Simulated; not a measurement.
# Sb3C6Te6, a composed functional: a self-consistent calculation at fixed positions

Program: an electronic-structure code (development build), plane waves with its own PAW datasets. The cell is a known structure type with other elements put in, at an estimated volume. It was generated, and needn't be a real material.

## Input

Lengths are in Å, energies in eV and positions fractional. Keys for the starting density, mixing and convergence are left out.

```yaml
crystal:
  lattice:
    - [9.600141, 0.0, 0.0]
    - [-4.800065, 8.313964, 0.0]
    - [0.0, 0.0, 4.238211]
  atoms:
    - { symbol: Sb, position: [0.5, 0.5, 0.5] }
    - { symbol: Sb, position: [0.0, 0.5, 0.5] }
    - { symbol: Sb, position: [0.5, 0.0, 0.5] }
    - { symbol: C, position: [0.9108, 0.8216, 0.0] }
    - { symbol: C, position: [0.0892, 0.9108, 0.0] }
    - { symbol: C, position: [0.1784, 0.0892, 0.0] }
    - { symbol: C, position: [0.0892, 0.1784, 0.0] }
    - { symbol: C, position: [0.9108, 0.0892, 0.0] }
    - { symbol: C, position: [0.8216, 0.9108, 0.0] }
    - { symbol: Te, position: [0.79572, 0.59144, 0.0] }
    - { symbol: Te, position: [0.20428, 0.79572, 0.0] }
    - { symbol: Te, position: [0.40856, 0.20428, 0.0] }
    - { symbol: Te, position: [0.20428, 0.40856, 0.0] }
    - { symbol: Te, position: [0.79572, 0.20428, 0.0] }
    - { symbol: Te, position: [0.59144, 0.79572, 0.0] }
kpoints:
  mp_grid: { grid: [2, 2, 4], shift: [0.0, 0.0, 0.5] }
magnetization:
  spin_polarized: false
scf:
  occupations: { method: cold, width: 0.1286 }
  lower_state_search: "off"
hamiltonian:
  pseudopotentials: { kind: paw }
  xc: { exchange: { rpbe: 0.75, pbe: 0.25 }, correlation: pbe }
basis:
  ecutwfc: 420
```

## Result

- Free energy: -62893.7160 eV per cell, -4192.9144 eV per atom (its zero depends on the PAW datasets)
- Energy extrapolated to zero smearing: -62893.7113 eV per cell
- Valence electrons: 165
- k-points at the start of the run: 4
- Spin: not polarised

Electrons near each atom are the smooth valence density's integral over a sphere (radii in Å: Sb 1.40, C 1.06, Te 1.40). The spheres may overlap, only waves up to 11 Å⁻¹ are summed, and the values aren't ionic charges.

| Atom | Electrons |
|---|---|
| Sb 1 | 12.90 |
| Sb 2 | 12.90 |
| Sb 3 | 12.90 |
| C 4 | 4.41 |
| C 5 | 4.41 |
| C 6 | 4.41 |
| C 7 | 4.41 |
| C 8 | 4.41 |
| C 9 | 4.41 |
| Te 10 | 14.34 |
| Te 11 | 14.34 |
| Te 12 | 14.34 |
| Te 13 | 14.34 |
| Te 14 | 14.34 |
| Te 15 | 14.34 |

Long-wave Fourier components of the smooth valence density, as its integral over the cell times exp(-iG·r), in electrons:

| h k l | d, Å | Re | Im |
|---|---|---|---|
| 1 -1 0 | 8.314 | -5.99 | 0.00 |
| 1 0 0 | 8.314 | -5.99 | 0.00 |
| 0 1 0 | 8.314 | -5.99 | 0.00 |
| 2 -1 0 | 4.800 | -19.9 | 0.00 |
| 1 -2 0 | 4.800 | -19.9 | 0.00 |
| 1 1 0 | 4.800 | -19.9 | 0.00 |
| 0 0 1 | 4.238 | 55.7 | 0.00 |
| 2 -2 0 | 4.157 | 4.78 | 0.00 |
| 2 0 0 | 4.157 | 4.78 | 0.00 |
| 0 2 0 | 4.157 | 4.78 | 0.00 |
| 0 1 1 | 3.776 | 16.2 | 0.00 |
| 0 1 -1 | 3.776 | 16.2 | 0.00 |
| 1 0 1 | 3.776 | 16.2 | 0.00 |
| 1 0 -1 | 3.776 | 16.2 | 0.00 |

This state isn't known to be the ground state.
